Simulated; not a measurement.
# Ca2TaO3, r2SCAN: a self-consistent calculation at fixed positions

Program: an electronic-structure code (development build), plane waves with its own PAW datasets. The cell is a known structure type with other elements put in, at an estimated volume. It was generated, and needn't be a real material.

## Input

Lengths are in Å, energies in eV and positions fractional. Keys for the starting density, mixing and convergence are left out.

```yaml
crystal:
  lattice:
    - [2.979101, 5.159953, 0.0]
    - [-2.979101, 5.159953, 0.0]
    - [0.0, 0.0, 4.006474]
  atoms:
    - { symbol: Ca, position: [0.3333, 0.3334, 0.5] }
    - { symbol: Ca, position: [0.6666, 0.6667, 0.5] }
    - { symbol: Ta, position: [0.0, 0.0, 0.0] }
    - { symbol: O, position: [0.5, 0.5, 0.0] }
    - { symbol: O, position: [0.5, 0.0, 0.0] }
    - { symbol: O, position: [0.0, 0.5, 0.0] }
kpoints:
  mp_grid: { grid: [4, 4, 5], shift: [0.0, 0.0, 0.0] }
magnetization:
  spin_polarized: false
scf:
  occupations: { method: fermi_dirac }
  lower_state_search: "off"
hamiltonian:
  pseudopotentials: { kind: paw }
  xc: r2scan
basis:
  ecutwfc: 500
```

## Result

- Free energy: -15290.9841 eV per cell, -2548.4974 eV per atom (its zero depends on the PAW datasets)
- Energy extrapolated to zero smearing: -15290.9047 eV per cell
- Valence electrons: 51
- k-points at the start of the run: 21
- Spin: not polarised

Electrons near each atom are the smooth valence density's integral over a sphere (radii in Å: Ca 1.40, Ta 1.40, O 0.95). The spheres may overlap, only waves up to 11 Å⁻¹ are summed, and the values aren't ionic charges.

| Atom | Electrons |
|---|---|
| Ca 1 | 8.31 |
| Ca 2 | 8.31 |
| Ta 3 | 10.37 |
| O 4 | 5.47 |
| O 5 | 5.47 |
| O 6 | 5.47 |

Long-wave Fourier components of the smooth valence density, as its integral over the cell times exp(-iG·r), in electrons:

| h k l | d, Å | Re | Im |
|---|---|---|---|
| 1 0 0 | 5.160 | -3.63 | 0.00 |
| 0 1 0 | 5.160 | -3.63 | 0.00 |
| 1 1 0 | 5.160 | -3.62 | 0.00 |
| 0 0 1 | 4.006 | 10.4 | 0.00 |
| 1 0 1 | 3.164 | 7.66 | 0.00 |
| 1 0 -1 | 3.164 | 7.66 | 0.00 |
| 0 1 1 | 3.164 | 7.66 | 0.00 |
| 0 1 -1 | 3.164 | 7.66 | 0.00 |
| 1 1 1 | 3.164 | 7.66 | 0.00 |
| 1 1 -1 | 3.164 | 7.66 | 0.00 |
| 1 -1 0 | 2.979 | 13.3 | 0.01 |
| 2 1 0 | 2.979 | 13.3 | 0.00 |
| 1 2 0 | 2.979 | 13.3 | 0.00 |
| 2 0 0 | 2.580 | 12.6 | 0.00 |

This state isn't known to be the ground state.
